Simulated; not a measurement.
# Sr2Be2O8, LDA: a self-consistent calculation at fixed positions

Program: an electronic-structure code (development build), plane waves with its own PAW datasets. The cell is a known structure type with other elements put in, at an estimated volume, with no exact symmetry. It was generated, and needn't be a real material.

## Input

Lengths are in Å, energies in eV and positions fractional. Keys for the starting density, mixing and convergence are left out.

```yaml
crystal:
  lattice:
    - [-0.00145204, 4.80715673, 0.00096902]
    - [4.82432032, -0.00145204, 0.00235758]
    - [2.40862479, 2.40169786, -5.70815755]
  atoms:
    - { symbol: Sr, position: [0.848642, 0.65565, 0.747907] }
    - { symbol: Sr, position: [0.141109, 0.398923, 0.261792] }
    - { symbol: Be, position: [0.384976, 0.109444, 0.736373] }
    - { symbol: Be, position: [0.625308, 0.846136, 0.255556] }
    - { symbol: O, position: [0.156593, 0.265993, 0.92697] }
    - { symbol: O, position: [0.774236, 0.922817, 0.421666] }
    - { symbol: O, position: [0.453348, 0.796265, 0.913222] }
    - { symbol: O, position: [0.312198, 0.660447, 0.400745] }
    - { symbol: O, position: [0.850584, 0.698346, 0.080395] }
    - { symbol: O, position: [0.220565, 0.03573, 0.616308] }
    - { symbol: O, position: [0.575427, 0.235166, 0.065842] }
    - { symbol: O, position: [0.722253, 0.338764, 0.600649] }
kpoints:
  mp_grid: { grid: [4, 4, 3], shift: [0.5, 0.5, 0.5] }
magnetization:
  spin_polarized: false
scf:
  occupations: { method: gaussian, width: 0.0129 }
  lower_state_search: "off"
hamiltonian:
  pseudopotentials: { kind: paw }
  xc: lda
basis:
  ecutwfc: 420
```

## Result

- Free energy: -11496.9932 eV per cell, -958.0828 eV per atom (its zero depends on the PAW datasets)
- Energy extrapolated to zero smearing: -11496.9924 eV per cell
- Valence electrons: 72
- k-points at the start of the run: 24
- Spin: not polarised

Electrons near each atom are the smooth valence density's integral over a sphere (radii in Å: Sr 1.40, Be 1.31, O 0.95). The spheres may overlap, only waves up to 11 Å⁻¹ are summed, and the values aren't ionic charges.

| Atom | Electrons |
|---|---|
| Sr 1 | 8.63 |
| Sr 2 | 8.44 |
| Be 3 | 4.74 |
| Be 4 | 4.18 |
| O 5 | 5.31 |
| O 6 | 5.44 |
| O 7 | 5.50 |
| O 8 | 5.55 |
| O 9 | 5.45 |
| O 10 | 5.55 |
| O 11 | 5.35 |
| O 12 | 5.44 |

Long-wave Fourier components of the smooth valence density, as its integral over the cell times exp(-iG·r), in electrons:

| h k l | d, Å | Re | Im |
|---|---|---|---|
| 0 0 1 | 5.710 | 0.75 | 1.60 |
| 0 1 0 | 4.446 | -3.86 | 2.70 |
| 0 1 1 | 4.442 | -4.15 | 2.42 |
| 1 0 0 | 4.431 | 1.87 | 1.36 |
| 1 0 1 | 4.430 | -6.16 | -0.29 |
| 1 -1 0 | 3.406 | 1.30 | -0.45 |
| 1 1 1 | 3.404 | 2.41 | -0.62 |
| 0 1 -1 | 2.990 | -2.81 | -4.78 |
| 0 1 2 | 2.987 | -2.69 | -1.49 |
| 1 0 -1 | 2.985 | -0.16 | 0.38 |
| 1 0 2 | 2.984 | 2.11 | 0.21 |
| 1 -1 1 | 2.926 | 13.8 | -0.69 |
| 1 1 0 | 2.925 | -9.59 | -1.06 |
| 1 -1 -1 | 2.925 | -9.65 | -2.88 |

This state isn't known to be the ground state.
